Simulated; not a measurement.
# B4Ba, a composed functional: a self-consistent calculation at fixed positions

Program: an electronic-structure code (development build), plane waves with its own PAW datasets. The cell is a known structure type with other elements put in, at an estimated volume. It was generated, and needn't be a real material.

## Input

Lengths are in Å, energies in eV and positions fractional. Keys for the starting density, mixing and convergence are left out.

```yaml
crystal:
  lattice:
    - [0.0, 3.863247, 0.0]
    - [3.863247, 0.0, 0.0]
    - [1.931624, 1.931624, -4.579134]
  atoms:
    - { symbol: B, position: [0.75, 0.25, 0.5] }
    - { symbol: B, position: [0.25, 0.75, 0.5] }
    - { symbol: B, position: [0.377, 0.377, 0.246] }
    - { symbol: B, position: [0.623, 0.623, 0.754] }
    - { symbol: Ba, position: [0.0, 0.0, 0.0] }
kpoints:
  mp_grid: { grid: [5, 5, 4], shift: [0.5, 0.5, 0.0] }
magnetization:
  spin_polarized: false
scf:
  occupations: { method: fermi_dirac }
  lower_state_search: "off"
hamiltonian:
  pseudopotentials: { kind: paw }
  xc: { exchange: { b88: 0.51, rpw86: 0.49 }, correlation: pbe }
basis:
  ecutwfc: 420
```

## Result

- Free energy: -6613.9562 eV per cell, -1322.7912 eV per atom (its zero depends on the PAW datasets)
- Energy extrapolated to zero smearing: -6613.9422 eV per cell
- Valence electrons: 22
- k-points at the start of the run: 33
- Spin: not polarised

Electrons near each atom are the smooth valence density's integral over a sphere (radii in Å: B 1.15, Ba 1.40). The spheres may overlap, only waves up to 11 Å⁻¹ are summed, and the values aren't ionic charges.

| Atom | Electrons |
|---|---|
| B 1 | 2.34 |
| B 2 | 2.34 |
| B 3 | 2.44 |
| B 4 | 2.44 |
| Ba 5 | 7.56 |

Long-wave Fourier components of the smooth valence density, as its integral over the cell times exp(-iG·r), in electrons:

| h k l | d, Å | Re | Im |
|---|---|---|---|
| 0 0 1 | 4.579 | 2.05 | 0.00 |
| 0 1 0 | 3.559 | 2.11 | 0.00 |
| 0 1 1 | 3.559 | 2.11 | 0.00 |
| 1 0 0 | 3.559 | 2.11 | 0.00 |
| 1 0 1 | 3.559 | 2.11 | 0.00 |
| 1 1 1 | 2.732 | 2.81 | 0.00 |
| 1 -1 0 | 2.732 | 2.81 | 0.00 |
| 0 1 2 | 2.395 | 3.11 | 0.00 |
| 0 1 -1 | 2.395 | 3.11 | 0.00 |
| 1 0 2 | 2.395 | 3.11 | 0.00 |
| 1 0 -1 | 2.395 | 3.11 | 0.00 |
| 1 1 0 | 2.346 | 3.43 | 0.00 |
| 1 1 2 | 2.346 | 3.43 | 0.00 |
| 1 -1 1 | 2.346 | 3.44 | 0.00 |

This state isn't known to be the ground state.
